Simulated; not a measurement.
# Sb4Zn4, PBE: a self-consistent calculation at fixed positions

Program: an electronic-structure code (development build), plane waves with its own PAW datasets. The cell is a slab in vacuum. It was generated, and needn't be a real material.

## Input

Lengths are in Å, energies in eV and positions fractional. Keys for the starting density, mixing and convergence are left out.

```yaml
crystal:
  lattice:
    - [4.396429, 0.0, 0.0]
    - [-1.865044, 7.945847, 0.0]
    - [0.0, 0.0, 18.191013]
  atoms:
    - { symbol: Sb, position: [0.655864, 0.19464, 0.137698] }
    - { symbol: Sb, position: [0.077993, 0.993527, 0.329069] }
    - { symbol: Sb, position: [0.952553, 0.750646, 0.119397] }
    - { symbol: Sb, position: [0.328919, 0.488401, 0.299706] }
    - { symbol: Zn, position: [0.506085, 0.90803, 0.070017] }
    - { symbol: Zn, position: [0.903952, 0.673395, 0.2471] }
    - { symbol: Zn, position: [0.750799, 0.441582, 0.042987] }
    - { symbol: Zn, position: [0.153915, 0.228505, 0.231968] }
kpoints:
  mp_grid: { grid: [4, 3, 1], shift: [0.5, 0.0, 0.0] }
magnetization:
  spin_polarized: false
scf:
  occupations: { method: cold, width: 0.059 }
  lower_state_search: "off"
hamiltonian:
  pseudopotentials: { kind: paw }
  xc: pbe
basis:
  ecutwfc: 420
```

## Result

- Free energy: -39209.5024 eV per cell, -4901.1878 eV per atom (its zero depends on the PAW datasets)
- Energy extrapolated to zero smearing: -39209.5033 eV per cell
- Valence electrons: 108
- k-points at the start of the run: 6
- Spin: not polarised

Electrons near each atom are the smooth valence density's integral over a sphere (radii in Å: Sb 1.40, Zn 1.40). The spheres may overlap, only waves up to 11 Å⁻¹ are summed, and the values aren't ionic charges.

| Atom | Electrons |
|---|---|
| Sb 1 | 13.08 |
| Sb 2 | 12.90 |
| Sb 3 | 13.16 |
| Sb 4 | 13.04 |
| Zn 5 | 11.15 |
| Zn 6 | 11.23 |
| Zn 7 | 10.97 |
| Zn 8 | 11.38 |

Long-wave Fourier components of the smooth valence density, as its integral over the cell times exp(-iG·r), in electrons:

| h k l | d, Å | Re | Im |
|---|---|---|---|
| 0 0 1 | 18.191 | 32.4 | -80.1 |
| 0 0 2 | 9.095 | -25.7 | -25.6 |
| 0 1 0 | 7.946 | 0.00 | 1.34 |
| 0 1 1 | 7.282 | -1.21 | 2.19 |
| 0 1 -1 | 7.282 | -0.24 | 2.38 |
| 0 0 3 | 6.064 | 9.84 | -5.47 |
| 0 1 2 | 5.984 | 4.93 | 1.58 |
| 0 1 -2 | 5.984 | 1.98 | 7.68 |
| 0 1 3 | 4.820 | 1.36 | -9.37 |
| 0 1 -3 | 4.820 | -13.0 | 16.6 |
| 0 0 4 | 4.548 | -1.64 | -33.1 |
| 1 0 0 | 4.280 | 13.0 | 5.10 |
| 1 -1 0 | 4.189 | 6.52 | -18.3 |
| 1 0 1 | 4.166 | -11.5 | 7.23 |

This state isn't known to be the ground state.
